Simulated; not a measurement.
# F6Co2KCd, r2SCAN: a self-consistent calculation at fixed positions

Program: an electronic-structure code (development build), plane waves with its own PAW datasets. The cell is a known structure type with other elements put in, then strained and with its atoms displaced. It was generated, and needn't be a real material.

## Input

Lengths are in Å, energies in eV and positions fractional. Keys for the starting density, mixing and convergence are left out.

```yaml
crystal:
  lattice:
    - [0.024258, 4.088478, 3.948585]
    - [3.783702, 0.111993, 3.86085]
    - [3.846361, 4.063402, 0.049334]
  atoms:
    - { symbol: F, position: [0.779752, 0.212193, 0.225845] }
    - { symbol: F, position: [0.221804, 0.774872, 0.221042] }
    - { symbol: F, position: [0.215494, 0.782668, 0.77939] }
    - { symbol: F, position: [0.784237, 0.223452, 0.775684] }
    - { symbol: F, position: [0.213033, 0.218563, 0.788475] }
    - { symbol: F, position: [0.780359, 0.775667, 0.2286] }
    - { symbol: Co, position: [0.258662, 0.247373, 0.247312] }
    - { symbol: Co, position: [0.759146, 0.748757, 0.748909] }
    - { symbol: K, position: [0.498646, 0.497435, 0.499644] }
    - { symbol: Cd, position: [0.993666, 0.002098, 0.998371] }
kpoints:
  mp_grid: { grid: [4, 4, 4], shift: [0.0, 0.5, 0.0] }
magnetization:
  spin_polarized: false
scf:
  occupations: { method: cold, width: 0.2085 }
  lower_state_search: "off"
hamiltonian:
  pseudopotentials: { kind: paw }
  xc: r2scan
basis:
  ecutwfc: 500
```

## Result

- Free energy: -24909.5080 eV per cell, -2490.9508 eV per atom (its zero depends on the PAW datasets)
- Energy extrapolated to zero smearing: -24909.4486 eV per cell
- Valence electrons: 105
- k-points at the start of the run: 32
- Spin: not polarised

Electrons near each atom are the smooth valence density's integral over a sphere (radii in Å: F 0.96, Co 1.39, K 1.40, Cd 1.40). The spheres may overlap, only waves up to 11 Å⁻¹ are summed, and the values aren't ionic charges.

| Atom | Electrons |
|---|---|
| F 1 | 6.99 |
| F 2 | 6.88 |
| F 3 | 6.99 |
| F 4 | 6.94 |
| F 5 | 6.96 |
| F 6 | 6.95 |
| Co 7 | 15.72 |
| Co 8 | 15.72 |
| K 9 | 8.40 |
| Cd 10 | 23.44 |

Long-wave Fourier components of the smooth valence density, as its integral over the cell times exp(-iG·r), in electrons:

| h k l | d, Å | Re | Im |
|---|---|---|---|
| 1 1 1 | 4.569 | 16.7 | 0.41 |
| 1 0 0 | 4.533 | 17.2 | 0.63 |
| 0 0 1 | 4.498 | 16.3 | 0.01 |
| 0 1 0 | 4.401 | 16.6 | -0.21 |
| 1 0 1 | 4.017 | 6.82 | 1.75 |
| 1 1 0 | 3.878 | 6.91 | 1.56 |
| 0 1 1 | 3.802 | 6.84 | -0.84 |
| 2 1 1 | 2.840 | 33.1 | -0.52 |
| 1 1 2 | 2.793 | 32.6 | -0.53 |
| 0 1 -1 | 2.743 | 32.1 | -0.53 |
| 1 -1 0 | 2.731 | 32.3 | -0.74 |
| 1 0 -1 | 2.729 | 32.4 | -2.56 |
| 1 2 1 | 2.701 | 32.2 | -0.28 |
| 2 1 2 | 2.439 | 6.10 | 0.78 |

This state isn't known to be the ground state.
